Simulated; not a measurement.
# Ca2TlSe6, PBE: a self-consistent calculation at fixed positions

Program: an electronic-structure code (development build), plane waves with its own PAW datasets. The cell is a known structure type with other elements put in, then strained and with its atoms displaced. It was generated, and needn't be a real material.

## Input

Lengths are in Å, energies in eV and positions fractional. Keys for the starting density, mixing and convergence are left out.

```yaml
crystal:
  lattice:
    - [-0.022145, 5.703961, -0.11716]
    - [4.109313, -0.016108, -0.011166]
    - [2.073508, 3.0723, -11.309688]
  atoms:
    - { symbol: Ca, position: [0.303769, 0.78156, 0.360434] }
    - { symbol: Ca, position: [0.719729, 0.18871, 0.64044] }
    - { symbol: Tl, position: [0.008393, 0.993663, 0.99682] }
    - { symbol: Se, position: [0.226963, 0.229583, 0.53058] }
    - { symbol: Se, position: [0.752534, 0.806958, 0.449713] }
    - { symbol: Se, position: [0.655476, 0.411353, 0.2131] }
    - { symbol: Se, position: [0.17734, 0.38816, 0.204386] }
    - { symbol: Se, position: [0.373325, 0.620578, 0.7866] }
    - { symbol: Se, position: [0.848235, 0.569458, 0.79132] }
kpoints:
  mp_grid: { grid: [4, 5, 2], shift: [0.5, 0.5, 0.5] }
magnetization:
  spin_polarized: false
scf:
  occupations: { method: fermi_dirac }
  lower_state_search: "off"
hamiltonian:
  pseudopotentials: { kind: paw }
  xc: pbe
basis:
  ecutwfc: 420
```

## Result

- Free energy: -47897.6791 eV per cell, -5321.9643 eV per atom (its zero depends on the PAW datasets)
- Energy extrapolated to zero smearing: -47897.5221 eV per cell
- Valence electrons: 129
- k-points at the start of the run: 20
- Spin: not polarised

Electrons near each atom are the smooth valence density's integral over a sphere (radii in Å: Ca 1.40, Tl 1.40, Se 1.40). The spheres may overlap, only waves up to 11 Å⁻¹ are summed, and the values aren't ionic charges.

| Atom | Electrons |
|---|---|
| Ca 1 | 8.53 |
| Ca 2 | 8.49 |
| Tl 3 | 11.09 |
| Se 4 | 14.90 |
| Se 5 | 14.82 |
| Se 6 | 14.75 |
| Se 7 | 14.77 |
| Se 8 | 14.77 |
| Se 9 | 14.81 |

Long-wave Fourier components of the smooth valence density, as its integral over the cell times exp(-iG·r), in electrons:

| h k l | d, Å | Re | Im |
|---|---|---|---|
| 0 0 1 | 11.238 | -14.3 | -1.46 |
| 0 0 2 | 5.619 | -17.3 | 2.80 |
| 1 0 1 | 5.580 | 3.72 | 0.80 |
| 1 0 0 | 5.472 | 5.11 | 0.30 |
| 1 0 2 | 4.629 | 14.1 | -4.34 |
| 1 0 -1 | 4.450 | 15.6 | -1.83 |
| 0 1 1 | 4.046 | -21.5 | 0.41 |
| 0 1 0 | 4.038 | -22.2 | -0.81 |
| 0 0 3 | 3.746 | -31.0 | -3.67 |
| 0 1 2 | 3.611 | 9.92 | 0.07 |
| 1 0 3 | 3.602 | 14.5 | 4.80 |
| 0 1 -1 | 3.594 | 1.86 | 0.86 |
| 1 0 -2 | 3.462 | 15.2 | -1.23 |
| 1 -1 0 | 3.346 | 19.7 | 5.31 |

This state isn't known to be the ground state.
